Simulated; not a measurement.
# Eu2In2P2, r2SCAN +U: a self-consistent calculation at fixed positions

Program: an electronic-structure code (development build), plane waves with its own PAW datasets. The cell is a known structure type with other elements put in, then strained and with its atoms displaced. It was generated, and needn't be a real material.

## Input

Lengths are in Å, energies in eV and positions fractional. Keys for the starting density, mixing and convergence are left out.

```yaml
crystal:
  lattice:
    - [4.318136, 0.021552, -0.007802]
    - [0.021552, 4.232954, -0.065527]
    - [-0.015947, -0.133934, 8.822587]
  atoms:
    - { symbol: Eu, position: [0.25418, 0.284828, 0.68869] }
    - { symbol: Eu, position: [0.758706, 0.720408, 0.321713] }
    - { symbol: In, position: [0.255506, 0.277962, 0.042424] }
    - { symbol: In, position: [0.747001, 0.766968, 0.941919] }
    - { symbol: P, position: [0.273051, 0.215753, 0.333515] }
    - { symbol: P, position: [0.734711, 0.75284, 0.674629] }
kpoints:
  mp_grid: { grid: [4, 4, 2], shift: [0.5, 0.0, 0.5] }
magnetization:
  spin_polarized: false
scf:
  occupations: { method: methfessel_paxton, width: 0.0239 }
hamiltonian:
  pseudopotentials: { kind: paw }
  xc: r2scan
  hubbard:
    projectors: all-electron-ortho-atomic
    sites: [{ species: Eu, l: f, u_eff: 3.32 }]
basis:
  ecutwfc: 500
```

## Result

- Free energy: -30292.3216 eV per cell, -5048.7203 eV per atom (its zero depends on the PAW datasets)
- Energy extrapolated to zero smearing: -30292.3215 eV per cell
- Valence electrons: 70
- k-points at the start of the run: 16
- Spin: not polarised

Electrons near each atom are the smooth valence density's integral over a sphere (radii in Å: Eu 1.40, In 1.40, P 1.39). The spheres may overlap, only waves up to 11 Å⁻¹ are summed, and the values aren't ionic charges.

| Atom | Electrons |
|---|---|
| Eu 1 | 14.58 |
| Eu 2 | 14.54 |
| In 3 | 11.48 |
| In 4 | 11.57 |
| P 5 | 4.50 |
| P 6 | 4.64 |

Eigenvalues of the Hubbard occupation matrices (for one spin):

- Eu 1 4f: 0.00 0.01 0.01 0.14 1.00 1.00 1.00
- Eu 2 4f: 0.00 0.01 0.01 0.13 1.00 1.00 1.00

Long-wave Fourier components of the smooth valence density, as its integral over the cell times exp(-iG·r), in electrons:

| h k l | d, Å | Re | Im |
|---|---|---|---|
| 0 0 1 | 8.819 | 5.93 | 1.65 |
| 0 0 2 | 4.410 | -4.33 | 2.85 |
| 1 0 0 | 4.318 | -0.96 | 0.00 |
| 0 1 0 | 4.231 | -4.84 | 0.24 |
| 1 0 -1 | 3.883 | -10.8 | -0.12 |
| 1 0 1 | 3.873 | 10.2 | -1.55 |
| 0 1 -1 | 3.861 | -9.25 | -0.65 |
| 0 1 1 | 3.770 | 11.0 | -0.92 |
| 0 1 -2 | 3.101 | 21.7 | -1.77 |
| 1 0 -2 | 3.090 | 19.9 | -0.65 |
| 1 0 2 | 3.080 | -20.3 | 0.43 |
| 1 1 0 | 3.037 | -37.7 | 3.07 |
| 0 1 2 | 3.007 | -17.6 | 1.46 |
| 1 -1 0 | 3.007 | 37.1 | 1.14 |

A later search on this cell and these settings reached a lower state, so the state above isn't the ground state.
